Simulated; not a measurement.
# W, PBEsol: a self-consistent calculation at fixed positions

Program: an electronic-structure code (development build), plane waves with its own PAW datasets. The cell matches entry 9006490 of the Crystallography Open Database, at 1.016 times its volume per atom.

## Input

Lengths are in Å, energies in eV and positions fractional. Keys for the starting density, mixing and convergence are left out.

```yaml
crystal:
  lattice:
    - [-1.59718365, 1.59718365, 1.59718365]
    - [1.59718365, -1.59718365, 1.59718365]
    - [1.59718365, 1.59718365, -1.59718365]
  atoms:
    - { symbol: W, position: [0.0, 0.0, 0.0] }
kpoints:
  mp_grid: { grid: [8, 8, 8], shift: [0.0, 0.0, 0.0] }
magnetization:
  spin_polarized: false
scf:
  occupations: { method: fermi_dirac }
  lower_state_search: "off"
hamiltonian:
  pseudopotentials: { kind: paw }
  xc: pbesol
basis:
  ecutwfc: 420
```

## Result

- Free energy: -10256.5468 eV per cell, -10256.5468 eV per atom (its zero depends on the PAW datasets)
- Energy extrapolated to zero smearing: -10256.5425 eV per cell
- Valence electrons: 14
- k-points at the start of the run: 29
- Spin: not polarised

Electrons near each atom are the smooth valence density's integral over a sphere (radii in Å: W 1.40). The spheres may overlap, only waves up to 11 Å⁻¹ are summed, and the values aren't ionic charges.

| Atom | Electrons |
|---|---|
| W 1 | 12.60 |

Long-wave Fourier components of the smooth valence density, as its integral over the cell times exp(-iG·r), in electrons:

| h k l | d, Å | Re | Im |
|---|---|---|---|
| 1 0 -1 | 2.259 | 4.85 | 0.00 |
| 1 -1 0 | 2.259 | 4.85 | 0.00 |
| 0 0 1 | 2.259 | 4.85 | 0.00 |
| 0 1 0 | 2.259 | 4.85 | 0.00 |
| 0 1 -1 | 2.259 | 4.85 | 0.00 |
| 1 0 0 | 2.259 | 4.85 | 0.00 |
| 1 -1 -1 | 1.597 | 2.18 | 0.00 |
| 1 1 -1 | 1.597 | 2.18 | 0.00 |
| 1 -1 1 | 1.597 | 2.18 | 0.00 |
| 2 -1 -1 | 1.304 | 1.05 | 0.00 |
| 0 1 1 | 1.304 | 1.05 | 0.00 |
| 0 1 -2 | 1.304 | 1.05 | 0.00 |
| 0 2 -1 | 1.304 | 1.05 | 0.00 |
| 1 0 1 | 1.304 | 1.05 | 0.00 |

This state isn't known to be the ground state.
